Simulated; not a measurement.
# KBrO3Ga2Ti2Fe4, PBEsol: a self-consistent calculation at fixed positions

Program: an electronic-structure code (development build), plane waves with its own PAW datasets. The cell is a stack of two films. It was generated, and needn't be a real material.

## Input

Lengths are in Å, energies in eV and positions fractional. Keys for the starting density, mixing and convergence are left out.

```yaml
crystal:
  lattice:
    - [4.253137, -0.00025, 0.006152]
    - [0.15262, 5.045088, 0.134242]
    - [0.013494, 0.245101, 9.109839]
  atoms:
    - { symbol: K, position: [0.603264, 0.130765, 0.272727] }
    - { symbol: Br, position: [0.095851, 0.597755, 0.090821] }
    - { symbol: O, position: [0.157796, 0.203241, 0.130194] }
    - { symbol: O, position: [0.208481, 0.746648, 0.331102] }
    - { symbol: O, position: [0.747745, 0.687637, 0.11173] }
    - { symbol: Ga, position: [0.130495, 0.396363, 0.60675] }
    - { symbol: Ga, position: [0.64106, 0.905598, 0.840002] }
    - { symbol: Ti, position: [0.144784, 0.922503, 0.607859] }
    - { symbol: Ti, position: [0.670152, 0.377679, 0.866091] }
    - { symbol: Fe, position: [0.669437, 0.630946, 0.588391] }
    - { symbol: Fe, position: [0.16949, 0.157783, 0.848507] }
    - { symbol: Fe, position: [0.661875, 0.139331, 0.599049] }
    - { symbol: Fe, position: [0.136118, 0.628173, 0.831033] }
kpoints:
  mp_grid: { grid: [4, 4, 2], shift: [0.0, 0.0, 0.5] }
magnetization:
  spin_polarized: false
scf:
  occupations: { method: fermi_dirac }
  lower_state_search: "off"
hamiltonian:
  pseudopotentials: { kind: paw }
  xc: pbesol
basis:
  ecutwfc: 420
```

## Result

- Free energy: -36153.6454 eV per cell, -2781.0496 eV per atom (its zero depends on the PAW datasets)
- Energy extrapolated to zero smearing: -36153.3971 eV per cell
- Valence electrons: 148
- k-points at the start of the run: 16
- Spin: not polarised

Electrons near each atom are the smooth valence density's integral over a sphere (radii in Å: K 1.40, Br 1.40, O 0.95, Ga 1.40, Ti 1.40, Fe 1.40). The spheres may overlap, only waves up to 11 Å⁻¹ are summed, and the values aren't ionic charges.

| Atom | Electrons |
|---|---|
| K 1 | 7.94 |
| Br 2 | 7.31 |
| O 3 | 5.44 |
| O 4 | 5.32 |
| O 5 | 5.84 |
| Ga 6 | 12.66 |
| Ga 7 | 12.52 |
| Ti 8 | 11.34 |
| Ti 9 | 11.23 |
| Fe 10 | 15.73 |
| Fe 11 | 16.06 |
| Fe 12 | 16.03 |
| Fe 13 | 16.28 |

Long-wave Fourier components of the smooth valence density, as its integral over the cell times exp(-iG·r), in electrons:

| h k l | d, Å | Re | Im |
|---|---|---|---|
| 0 0 1 | 9.100 | -3.88 | 51.8 |
| 0 1 0 | 5.040 | -0.24 | -1.93 |
| 0 0 2 | 4.550 | -9.71 | -9.20 |
| 0 1 1 | 4.512 | 0.36 | -2.48 |
| 0 1 -1 | 4.312 | -5.97 | 1.29 |
| 1 0 0 | 4.251 | 5.97 | -0.29 |
| 1 0 1 | 3.854 | 7.54 | -4.00 |
| 1 0 -1 | 3.850 | 6.92 | -12.9 |
| 0 1 2 | 3.471 | -8.74 | 5.76 |
| 1 1 0 | 3.299 | -12.9 | 4.45 |
| 0 1 -2 | 3.291 | -5.07 | -4.13 |
| 1 -1 0 | 3.202 | -6.74 | 0.07 |
| 1 1 1 | 3.138 | -6.80 | -6.46 |
| 1 0 2 | 3.108 | 11.7 | 7.25 |

This state isn't known to be the ground state.
